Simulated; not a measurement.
# Cs2CaH4, r2SCAN: a self-consistent calculation at fixed positions

Program: an electronic-structure code (development build), plane waves with its own PAW datasets. The cell is a known structure type with other elements put in, then strained and with its atoms displaced. It was generated, and needn't be a real material.

## Input

Lengths are in Å, energies in eV and positions fractional. Keys for the starting density, mixing and convergence are left out.

```yaml
crystal:
  lattice:
    - [-0.017089, 4.559875, -0.041107]
    - [4.64408, -0.017089, 0.01]
    - [2.297007, 2.339173, -7.617485]
  atoms:
    - { symbol: Cs, position: [0.322484, 0.335871, 0.314251] }
    - { symbol: Cs, position: [0.617288, 0.615722, 0.717938] }
    - { symbol: Ca, position: [0.988146, 0.01203, 0.006803] }
    - { symbol: H, position: [0.142575, 0.188614, 0.695344] }
    - { symbol: H, position: [0.855774, 0.793305, 0.310917] }
    - { symbol: H, position: [0.99554, 0.469294, 0.99601] }
    - { symbol: H, position: [0.44137, 0.998085, 0.007045] }
kpoints:
  mp_grid: { grid: [4, 4, 3], shift: [0.0, 0.0, 0.5] }
magnetization:
  spin_polarized: false
scf:
  occupations: { method: methfessel_paxton, width: 0.1327 }
  lower_state_search: "off"
hamiltonian:
  pseudopotentials: { kind: paw }
  xc: r2scan
basis:
  ecutwfc: 500
```

## Result

- Free energy: -13260.1568 eV per cell, -1894.3081 eV per atom (its zero depends on the PAW datasets)
- Energy extrapolated to zero smearing: -13260.1568 eV per cell
- Valence electrons: 32
- k-points at the start of the run: 26
- Spin: not polarised

Electrons near each atom are the smooth valence density's integral over a sphere (radii in Å: Cs 1.40, Ca 1.40, H 0.66). The spheres may overlap, only waves up to 11 Å⁻¹ are summed, and the values aren't ionic charges.

| Atom | Electrons |
|---|---|
| Cs 1 | 6.69 |
| Cs 2 | 6.69 |
| Ca 3 | 8.42 |
| H 4 | 0.63 |
| H 5 | 0.62 |
| H 6 | 0.66 |
| H 7 | 0.66 |

Long-wave Fourier components of the smooth valence density, as its integral over the cell times exp(-iG·r), in electrons:

| h k l | d, Å | Re | Im |
|---|---|---|---|
| 0 0 1 | 7.601 | 5.81 | 0.07 |
| 0 1 0 | 4.447 | 1.31 | -1.69 |
| 0 1 1 | 4.436 | 3.14 | -1.34 |
| 1 0 1 | 4.389 | 2.30 | -0.60 |
| 1 0 0 | 4.346 | 2.46 | -0.96 |
| 0 0 2 | 3.800 | -0.09 | 0.91 |
| 0 1 -1 | 3.431 | 11.1 | 1.29 |
| 1 0 2 | 3.420 | 11.5 | -0.29 |
| 0 1 2 | 3.417 | 11.7 | -1.67 |
| 1 0 -1 | 3.360 | 11.0 | 2.27 |
| 1 -1 0 | 3.265 | 12.9 | 0.89 |
| 1 1 1 | 3.241 | 12.7 | 0.94 |
| 1 -1 1 | 3.018 | 1.24 | 0.64 |
| 1 1 2 | 2.992 | 1.52 | -1.26 |

This state isn't known to be the ground state.
